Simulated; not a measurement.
# Sb2O4, PBE: a self-consistent calculation at fixed positions

Program: an electronic-structure code (development build), plane waves with its own PAW datasets. The cell is a known structure type with other elements put in, then strained and with its atoms displaced. It was generated, and needn't be a real material.

## Input

Lengths are in Å, energies in eV and positions fractional. Keys for the starting density, mixing and convergence are left out.

```yaml
crystal:
  lattice:
    - [4.930005, -0.021481, -0.037071]
    - [-0.021481, 4.914616, -0.002645]
    - [-0.024932, -0.001779, 3.285089]
  atoms:
    - { symbol: Sb, position: [0.003744, 0.007961, 0.016273] }
    - { symbol: Sb, position: [0.498123, 0.496594, 0.477976] }
    - { symbol: O, position: [0.283883, 0.32109, 0.047975] }
    - { symbol: O, position: [0.178048, 0.82022, 0.515282] }
    - { symbol: O, position: [0.685533, 0.680548, 0.071652] }
    - { symbol: O, position: [0.813809, 0.199643, 0.533211] }
kpoints:
  mp_grid: { grid: [4, 4, 6], shift: [0.0, 0.5, 0.5] }
magnetization:
  spin_polarized: false
scf:
  occupations: { method: gaussian, width: 0.0408 }
  lower_state_search: "off"
hamiltonian:
  pseudopotentials: { kind: paw }
  xc: pbe
basis:
  ecutwfc: 420
```

## Result

- Free energy: -15234.8992 eV per cell, -2539.1499 eV per atom (its zero depends on the PAW datasets)
- Energy extrapolated to zero smearing: -15234.8985 eV per cell
- Valence electrons: 54
- k-points at the start of the run: 48
- Spin: not polarised

Electrons near each atom are the smooth valence density's integral over a sphere (radii in Å: Sb 1.40, O 0.95). The spheres may overlap, only waves up to 11 Å⁻¹ are summed, and the values aren't ionic charges.

| Atom | Electrons |
|---|---|
| Sb 1 | 13.35 |
| Sb 2 | 13.56 |
| O 3 | 5.76 |
| O 4 | 5.71 |
| O 5 | 5.76 |
| O 6 | 5.71 |

Long-wave Fourier components of the smooth valence density, as its integral over the cell times exp(-iG·r), in electrons:

| h k l | d, Å | Re | Im |
|---|---|---|---|
| 1 0 0 | 4.929 | 1.19 | -0.60 |
| 0 1 0 | 4.915 | -0.69 | -1.04 |
| 1 -1 0 | 3.496 | 22.3 | 0.56 |
| 1 1 0 | 3.465 | 21.9 | -1.37 |
| 0 0 1 | 3.285 | -0.56 | -4.24 |
| 1 0 -1 | 2.753 | 10.4 | -2.29 |
| 0 1 -1 | 2.732 | 8.71 | -2.29 |
| 0 1 1 | 2.729 | 10.6 | 1.71 |
| 1 0 1 | 2.715 | 10.2 | 1.19 |
| 2 0 0 | 2.465 | 3.74 | -1.60 |
| 0 2 0 | 2.457 | 4.48 | 0.33 |
| 1 -1 -1 | 2.406 | 12.1 | 6.77 |
| 1 1 -1 | 2.398 | -12.0 | -2.31 |
| 1 -1 1 | 2.382 | 12.0 | -3.75 |

This state isn't known to be the ground state.
